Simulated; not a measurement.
# Cl2S2Sm2, PBE: a self-consistent calculation at fixed positions

Program: an electronic-structure code (development build), plane waves with its own PAW datasets. The cell is a known structure type with other elements put in, then strained and with its atoms displaced. It was generated, and needn't be a real material.

## Input

Lengths are in Å, energies in eV and positions fractional. Keys for the starting density, mixing and convergence are left out.

```yaml
crystal:
  lattice:
    - [4.333144, 0.000759, -0.018173]
    - [-2.165914, 3.820962, 0.021327]
    - [-0.044056, -2.513632, 10.0945]
  atoms:
    - { symbol: Cl, position: [0.12689, 0.260195, 0.34001] }
    - { symbol: Cl, position: [0.904608, 0.819427, 0.633353] }
    - { symbol: S, position: [0.317399, 0.640343, 0.91974] }
    - { symbol: S, position: [0.739415, 0.409587, 0.073187] }
    - { symbol: Sm, position: [0.321574, 0.737886, 0.171161] }
    - { symbol: Sm, position: [0.526968, 0.180962, 0.829245] }
kpoints:
  mp_grid: { grid: [5, 5, 2], shift: [0.0, 0.5, 0.5] }
magnetization:
  spin_polarized: true
  magnetic_field: -391.54
scf:
  occupations: { method: fermi_dirac }
hamiltonian:
  pseudopotentials: { kind: paw }
  xc: pbe
basis:
  ecutwfc: 420
```

## Result

- Free energy: -20461.8780 eV per cell, -3410.3130 eV per atom (its zero depends on the PAW datasets)
- Energy extrapolated to zero smearing: -20461.7093 eV per cell
- Valence electrons: 58
- k-points at the start of the run: 25
- Spin: collinear
- Total spin moment of the cell: about -10.0 μB

Electrons near each atom are the smooth valence density's integral over a sphere (radii in Å: Cl 1.28, S 1.32, Sm 1.40). The spheres may overlap, only waves up to 11 Å⁻¹ are summed, and the values aren't ionic charges. The spin moments are the program's own, from other spheres that don't overlap.

| Atom | Electrons | Spin moment, μB |
|---|---|---|
| Cl 1 | 6.18 | 0.05 |
| Cl 2 | 6.15 | 0.06 |
| S 3 | 5.57 | 0.19 |
| S 4 | 5.65 | 0.18 |
| Sm 5 | 13.88 | -5.05 |
| Sm 6 | 13.81 | -5.14 |

Long-wave Fourier components of the smooth valence density, as its integral over the cell times exp(-iG·r), in electrons:

| h k l | d, Å | Re | Im |
|---|---|---|---|
| 0 0 1 | 10.102 | 16.1 | -0.45 |
| 0 0 2 | 5.051 | -11.0 | -0.29 |
| 0 1 -1 | 3.788 | -12.5 | -5.71 |
| 1 -1 0 | 3.745 | -11.3 | -2.19 |
| 1 0 0 | 3.739 | -9.49 | -7.99 |
| 0 1 0 | 3.711 | -0.26 | 1.37 |
| 1 0 -1 | 3.662 | -1.60 | 2.27 |
| 1 -1 1 | 3.648 | -0.65 | 1.19 |
| 0 1 -2 | 3.403 | -24.1 | -1.38 |
| 1 -1 -1 | 3.389 | -25.9 | -4.60 |
| 1 0 1 | 3.370 | -22.0 | -8.15 |
| 0 0 3 | 3.367 | -11.1 | 2.06 |
| 0 1 1 | 3.242 | 4.29 | 6.50 |
| 1 0 -2 | 3.207 | 3.69 | 11.1 |

This state isn't known to be the ground state. An open f shell has many self-consistent states, and a run often ends in a higher one.
